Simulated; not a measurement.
# MnF2, PBE: a self-consistent calculation at fixed positions

Program: an electronic-structure code (development build), plane waves with its own PAW datasets. The cell is a known structure type with other elements put in, then strained and with its atoms displaced. It was generated, and needn't be a real material.

## Input

Lengths are in Å, energies in eV and positions fractional. Keys for the starting density, mixing and convergence are left out.

```yaml
crystal:
  lattice:
    - [2.956934, 0.004335, -0.006401]
    - [-1.474713, 2.566884, 0.009995]
    - [-0.010494, 0.012863, 4.91454]
  atoms:
    - { symbol: Mn, position: [0.984037, 0.97969, 0.999249] }
    - { symbol: F, position: [0.417779, 0.555713, 0.218886] }
    - { symbol: F, position: [0.664861, 0.380341, 0.712713] }
kpoints:
  mp_grid: { grid: [7, 7, 4], shift: [0.5, 0.5, 0.0] }
magnetization:
  spin_polarized: false
scf:
  occupations: { method: fermi_dirac }
  lower_state_search: "off"
hamiltonian:
  pseudopotentials: { kind: paw }
  xc: pbe
basis:
  ecutwfc: 420
```

## Result

- Free energy: -5513.5290 eV per cell, -1837.8430 eV per atom (its zero depends on the PAW datasets)
- Energy extrapolated to zero smearing: -5513.4194 eV per cell
- Valence electrons: 29
- k-points at the start of the run: 99
- Spin: not polarised

Electrons near each atom are the smooth valence density's integral over a sphere (radii in Å: Mn 1.40, F 0.96). The spheres may overlap, only waves up to 11 Å⁻¹ are summed, and the values aren't ionic charges.

| Atom | Electrons |
|---|---|
| Mn 1 | 14.73 |
| F 2 | 6.74 |
| F 3 | 6.63 |

Long-wave Fourier components of the smooth valence density, as its integral over the cell times exp(-iG·r), in electrons:

| h k l | d, Å | Re | Im |
|---|---|---|---|
| 0 0 1 | 4.915 | 12.4 | 0.06 |
| 0 1 0 | 2.569 | 1.02 | -0.49 |
| 1 0 0 | 2.566 | 2.47 | 2.77 |
| 1 -1 0 | 2.560 | 11.4 | -1.30 |
| 0 0 2 | 2.457 | 0.48 | -3.93 |
| 0 1 1 | 2.282 | 12.9 | 3.07 |
| 1 -1 -1 | 2.276 | 1.64 | 5.23 |
| 1 0 -1 | 2.276 | 14.2 | -2.10 |
| 1 0 1 | 2.274 | 2.33 | 1.20 |
| 0 1 -1 | 2.272 | 3.94 | 1.10 |
| 1 -1 1 | 2.264 | 16.8 | -2.31 |
| 0 1 2 | 1.780 | 11.2 | 4.26 |
| 1 -1 -2 | 1.778 | 5.71 | 0.89 |
| 1 0 -2 | 1.776 | 10.2 | -2.39 |

This state isn't known to be the ground state.
